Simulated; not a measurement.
# Zn2Be4Se8, PBE: a self-consistent calculation at fixed positions

Program: an electronic-structure code (development build), plane waves with its own PAW datasets. The cell is a known structure type with other elements put in, then strained and with its atoms displaced. It was generated, and needn't be a real material.

## Input

Lengths are in Å, energies in eV and positions fractional. Keys for the starting density, mixing and convergence are left out.

```yaml
crystal:
  lattice:
    - [0.023765, 5.031985, 4.930072]
    - [5.292074, -0.099535, 5.053372]
    - [5.278254, 5.141465, -0.085715]
  atoms:
    - { symbol: Zn, position: [0.995757, 0.003737, 0.999861] }
    - { symbol: Zn, position: [0.246826, 0.251105, 0.25406] }
    - { symbol: Be, position: [0.626681, 0.621475, 0.629843] }
    - { symbol: Be, position: [0.122133, 0.622105, 0.626215] }
    - { symbol: Be, position: [0.62499, 0.624813, 0.126188] }
    - { symbol: Be, position: [0.618643, 0.122303, 0.628462] }
    - { symbol: Se, position: [0.386482, 0.387227, 0.381462] }
    - { symbol: Se, position: [0.405432, 0.864283, 0.868181] }
    - { symbol: Se, position: [0.386852, 0.384025, 0.840214] }
    - { symbol: Se, position: [0.860271, 0.399235, 0.869787] }
    - { symbol: Se, position: [0.835497, 0.385702, 0.385789] }
    - { symbol: Se, position: [0.871996, 0.864574, 0.867896] }
    - { symbol: Se, position: [0.3906, 0.852069, 0.375583] }
    - { symbol: Se, position: [0.857776, 0.868265, 0.403943] }
kpoints:
  mp_grid: { grid: [3, 3, 3], shift: [0.5, 0.0, 0.5] }
magnetization:
  spin_polarized: false
scf:
  occupations: { method: fermi_dirac }
  lower_state_search: "off"
hamiltonian:
  pseudopotentials: { kind: paw }
  xc: pbe
basis:
  ecutwfc: 420
```

## Result

- Free energy: -50765.2320 eV per cell, -3626.0880 eV per atom (its zero depends on the PAW datasets)
- Energy extrapolated to zero smearing: -50765.0646 eV per cell
- Valence electrons: 160
- k-points at the start of the run: 14
- Spin: not polarised

Electrons near each atom are the smooth valence density's integral over a sphere (radii in Å: Zn 1.40, Be 1.31, Se 1.40). The spheres may overlap, only waves up to 11 Å⁻¹ are summed, and the values aren't ionic charges.

| Atom | Electrons |
|---|---|
| Zn 1 | 11.53 |
| Zn 2 | 11.45 |
| Be 3 | 1.73 |
| Be 4 | 1.66 |
| Be 5 | 1.74 |
| Be 6 | 1.72 |
| Se 7 | 15.03 |
| Se 8 | 15.02 |
| Se 9 | 14.98 |
| Se 10 | 15.01 |
| Se 11 | 15.02 |
| Se 12 | 15.02 |
| Se 13 | 14.96 |
| Se 14 | 14.99 |

Long-wave Fourier components of the smooth valence density, as its integral over the cell times exp(-iG·r), in electrons:

| h k l | d, Å | Re | Im |
|---|---|---|---|
| 0 1 0 | 6.035 | 1.87 | -2.20 |
| 0 0 1 | 6.013 | 2.09 | -2.36 |
| 1 1 1 | 5.875 | 1.87 | 1.68 |
| 1 0 0 | 5.839 | -0.26 | 0.48 |
| 0 1 1 | 5.273 | 1.06 | 0.30 |
| 1 0 1 | 5.133 | 1.72 | 0.61 |
| 1 1 0 | 5.031 | 1.10 | -0.22 |
| 1 1 2 | 3.682 | 19.7 | -0.01 |
| 1 -1 0 | 3.674 | 20.1 | 0.04 |
| 0 1 -1 | 3.669 | 19.5 | 1.15 |
| 1 2 1 | 3.654 | 19.4 | 1.30 |
| 1 0 -1 | 3.627 | 20.2 | -1.33 |
| 2 1 1 | 3.522 | 19.8 | 1.91 |
| 0 2 1 | 3.175 | 6.51 | 6.03 |

This state isn't known to be the ground state.
